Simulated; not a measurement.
# B10Lu5, revPBE: a self-consistent calculation at fixed positions

Program: an electronic-structure code (development build), plane waves with its own PAW datasets. The cell is a slab in vacuum. It was generated, and needn't be a real material.

## Input

Lengths are in Å, energies in eV and positions fractional. Keys for the starting density, mixing and convergence are left out.

```yaml
crystal:
  lattice:
    - [3.665845, 0.0, 0.0]
    - [0.188764, -3.22594, 0.0]
    - [0.0, 0.0, 25.624337]
  atoms:
    - { symbol: B, position: [0.494116, 0.423309, 0.060654] }
    - { symbol: B, position: [0.49566, 0.905034, 0.15108] }
    - { symbol: B, position: [0.41979, 0.378985, 0.26275] }
    - { symbol: B, position: [0.391023, 0.882077, 0.374229] }
    - { symbol: B, position: [0.303895, 0.377323, 0.471122] }
    - { symbol: B, position: [0.400462, 0.899582, 0.094702] }
    - { symbol: B, position: [0.410559, 0.403325, 0.187545] }
    - { symbol: B, position: [0.363811, 0.868618, 0.301106] }
    - { symbol: B, position: [0.331021, 0.34513, 0.406298] }
    - { symbol: B, position: [0.367693, 0.824487, 0.504567] }
    - { symbol: Lu, position: [0.962603, 0.940506, 0.018013] }
    - { symbol: Lu, position: [0.941967, 0.445409, 0.122645] }
    - { symbol: Lu, position: [0.906119, 0.828563, 0.224431] }
    - { symbol: Lu, position: [0.876979, 0.323411, 0.332251] }
    - { symbol: Lu, position: [0.858339, 0.883453, 0.435819] }
kpoints:
  mp_grid: { grid: [5, 6, 1], shift: [0.0, 0.5, 0.0] }
magnetization:
  spin_polarized: false
scf:
  occupations: { method: fermi_dirac, width: 0.0328 }
  lower_state_search: "off"
hamiltonian:
  pseudopotentials: { kind: paw }
  xc: revpbe
basis:
  ecutwfc: 420
```

## Result

- Free energy: -75274.3286 eV per cell, -5018.2886 eV per atom (its zero depends on the PAW datasets)
- Energy extrapolated to zero smearing: -75274.3208 eV per cell
- Valence electrons: 155
- k-points at the start of the run: 15
- Spin: not polarised

Electrons near each atom are the smooth valence density's integral over a sphere (radii in Å: B 1.15, Lu 1.40). The spheres may overlap, only waves up to 11 Å⁻¹ are summed, and the values aren't ionic charges.

| Atom | Electrons |
|---|---|
| B 1 | 2.99 |
| B 2 | 3.53 |
| B 3 | 3.04 |
| B 4 | 3.23 |
| B 5 | 3.20 |
| B 6 | 3.53 |
| B 7 | 3.10 |
| B 8 | 3.06 |
| B 9 | 3.36 |
| B 10 | 2.59 |
| Lu 11 | 22.97 |
| Lu 12 | 23.60 |
| Lu 13 | 23.31 |
| Lu 14 | 23.33 |
| Lu 15 | 23.38 |

Long-wave Fourier components of the smooth valence density, as the integral over the cell of the density times exp(-iG·r), in electrons:

| h k l | d, Å | Re | Im |
|---|---|---|---|
| 0 0 1 | 25.624 | 7.79 | -93.9 |
| 0 0 2 | 12.812 | 7.37 | 0.07 |
| 0 0 3 | 8.541 | 6.33 | -32.5 |
| 0 0 4 | 6.406 | 3.47 | 4.62 |
| 0 0 5 | 5.125 | 11.3 | -15.4 |
| 0 0 6 | 4.271 | 7.33 | 5.47 |
| 0 0 7 | 3.661 | 15.9 | -13.4 |
| 1 0 0 | 3.660 | 64.3 | 40.0 |
| 1 0 1 | 3.623 | 42.5 | -43.1 |
| 1 0 -1 | 3.623 | -12.3 | 33.0 |
| 1 0 2 | 3.519 | -3.57 | -7.87 |
| 1 0 -2 | 3.519 | 13.4 | 1.24 |
| 1 0 3 | 3.364 | 16.9 | -9.19 |
| 1 0 -3 | 3.364 | 0.60 | 16.9 |

This state isn't known to be the ground state.
